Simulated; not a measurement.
# CuCrS2, PBEsol: a self-consistent calculation at fixed positions

Program: an electronic-structure code (development build), plane waves with its own PAW datasets. The cell matches entry 9012112 of the Crystallography Open Database, at 1.018 times its volume per atom.

## Input

Lengths are in Å, energies in eV and positions fractional. Keys for the starting density, mixing and convergence are left out.

```yaml
crystal:
  lattice:
    - [1.747027, 3.025936, 0.0]
    - [-1.747027, 3.025936, 0.0]
    - [0.0, -2.017291, 6.243307]
  atoms:
    - { symbol: Cu, position: [0.1475, 0.1475, 0.4425] }
    - { symbol: Cr, position: [0.0, 0.0, 0.0] }
    - { symbol: S, position: [0.2661, 0.2661, 0.7983] }
    - { symbol: S, position: [0.7417, 0.7417, 0.2251] }
kpoints:
  mp_grid: { grid: [6, 6, 3], shift: [0.0, 0.0, 0.5] }
magnetization:
  spin_polarized: false
scf:
  occupations: { method: fermi_dirac, width: 0.0204 }
  lower_state_search: "off"
hamiltonian:
  pseudopotentials: { kind: paw }
  xc: pbesol
basis:
  ecutwfc: 420
```

## Result

- Free energy: -11708.8356 eV per cell, -2927.2089 eV per atom (its zero depends on the PAW datasets)
- Energy extrapolated to zero smearing: -11708.8293 eV per cell
- Valence electrons: 45
- k-points at the start of the run: 34
- Spin: not polarised

Electrons near each atom are the smooth valence density's integral over a sphere (radii in Å: Cu 1.40, Cr 1.40, S 1.32). The spheres may overlap, only waves up to 11 Å⁻¹ are summed, and the values aren't ionic charges.

| Atom | Electrons |
|---|---|
| Cu 1 | 18.58 |
| Cr 2 | 13.50 |
| S 3 | 5.45 |
| S 4 | 5.46 |

Long-wave Fourier components of the smooth valence density, as its integral over the cell times exp(-iG·r), in electrons:

| h k l | d, Å | Re | Im |
|---|---|---|---|
| 0 0 1 | 6.243 | -1.76 | -6.37 |
| 0 0 2 | 3.122 | 15.7 | 10.5 |
| 0 1 0 | 2.987 | 17.6 | -11.6 |
| 1 1 -1 | 2.987 | 17.6 | 11.6 |
| 1 0 0 | 2.987 | 17.6 | -11.6 |
| 0 1 -1 | 2.879 | 0.37 | 13.4 |
| 1 1 0 | 2.879 | 0.37 | -13.4 |
| 1 0 -1 | 2.879 | 0.37 | 13.4 |
| 0 1 1 | 2.542 | 0.41 | 6.82 |
| 1 1 -2 | 2.542 | 0.41 | -6.82 |
| 1 0 1 | 2.542 | 0.41 | 6.82 |
| 0 1 -2 | 2.354 | 5.62 | -12.9 |
| 1 1 1 | 2.354 | 5.62 | 12.9 |
| 1 0 -2 | 2.354 | 5.62 | -12.9 |

This state isn't known to be the ground state.
